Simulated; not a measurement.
# PdI2Cs2Br5, PBE: a self-consistent calculation at fixed positions

Program: an electronic-structure code (development build), plane waves with its own PAW datasets. The cell is a crystal's, with a point defect. It was generated, and needn't be a real material.

## Input

Lengths are in Å, energies in eV and positions fractional. Keys for the starting density, mixing and convergence are left out.

```yaml
crystal:
  lattice:
    - [-4.511947, 4.514664, 4.806831]
    - [4.509853, -4.510189, 4.800693]
    - [4.489422, 4.487664, -4.80265]
  atoms:
    - { symbol: Pd, position: [0.002364, 0.994623, 0.015332] }
    - { symbol: I, position: [0.344111, 0.346603, 0.990301] }
    - { symbol: I, position: [0.653109, 0.646285, 0.993915] }
    - { symbol: Cs, position: [0.740984, 0.239052, 0.498709] }
    - { symbol: Cs, position: [0.2606, 0.754757, 0.501926] }
    - { symbol: Br, position: [0.20826, 0.195391, 0.409999] }
    - { symbol: Br, position: [0.213748, 0.807813, 0.000213] }
    - { symbol: Br, position: [0.784194, 0.805981, 0.582467] }
    - { symbol: Br, position: [0.811466, 0.217682, 0.023344] }
    - { symbol: Br, position: [0.535541, 0.26256, 0.84773] }
kpoints:
  mp_grid: { grid: [3, 3, 3], shift: [0.0, 0.0, 0.5] }
magnetization:
  spin_polarized: false
scf:
  occupations: { method: fermi_dirac }
  lower_state_search: "off"
hamiltonian:
  pseudopotentials: { kind: paw }
  xc: pbe
basis:
  ecutwfc: 420
```

## Result

- Free energy: -47259.2407 eV per cell, -4725.9241 eV per atom (its zero depends on the PAW datasets)
- Energy extrapolated to zero smearing: -47259.1575 eV per cell
- Valence electrons: 105
- k-points at the start of the run: 14
- Spin: not polarised

Electrons near each atom are the smooth valence density's integral over a sphere (radii in Å: Pd 1.40, I 1.40, Cs 1.40, Br 1.40). The spheres may overlap, only waves up to 11 Å⁻¹ are summed, and the values aren't ionic charges.

| Atom | Electrons |
|---|---|
| Pd 1 | 17.05 |
| I 2 | 15.19 |
| I 3 | 15.14 |
| Cs 4 | 6.67 |
| Cs 5 | 6.68 |
| Br 6 | 6.06 |
| Br 7 | 6.05 |
| Br 8 | 6.01 |
| Br 9 | 6.15 |
| Br 10 | 6.49 |

Long-wave Fourier components of the smooth valence density, as its integral over the cell times exp(-iG·r), in electrons:

| h k l | d, Å | Re | Im |
|---|---|---|---|
| 1 0 0 | 6.572 | -0.74 | 0.67 |
| 1 0 -1 | 6.569 | 3.79 | 7.22 |
| 0 1 0 | 6.566 | 6.22 | -5.47 |
| 0 1 -1 | 6.566 | -0.82 | -0.23 |
| 1 -1 0 | 6.380 | 33.7 | -6.17 |
| 0 0 1 | 6.349 | 37.1 | 3.48 |
| 1 1 -1 | 4.804 | 19.4 | 2.16 |
| 1 -1 1 | 4.501 | 38.1 | -4.53 |
| 1 -1 -1 | 4.500 | 31.2 | -3.98 |
| 2 0 -1 | 3.840 | 15.7 | -2.07 |
| 0 2 -1 | 3.836 | 14.8 | 6.24 |
| 1 1 0 | 3.831 | 16.5 | 2.31 |
| 1 1 -2 | 3.830 | 18.5 | 1.24 |
| 2 -1 0 | 3.721 | -2.67 | 3.49 |

This state isn't known to be the ground state.
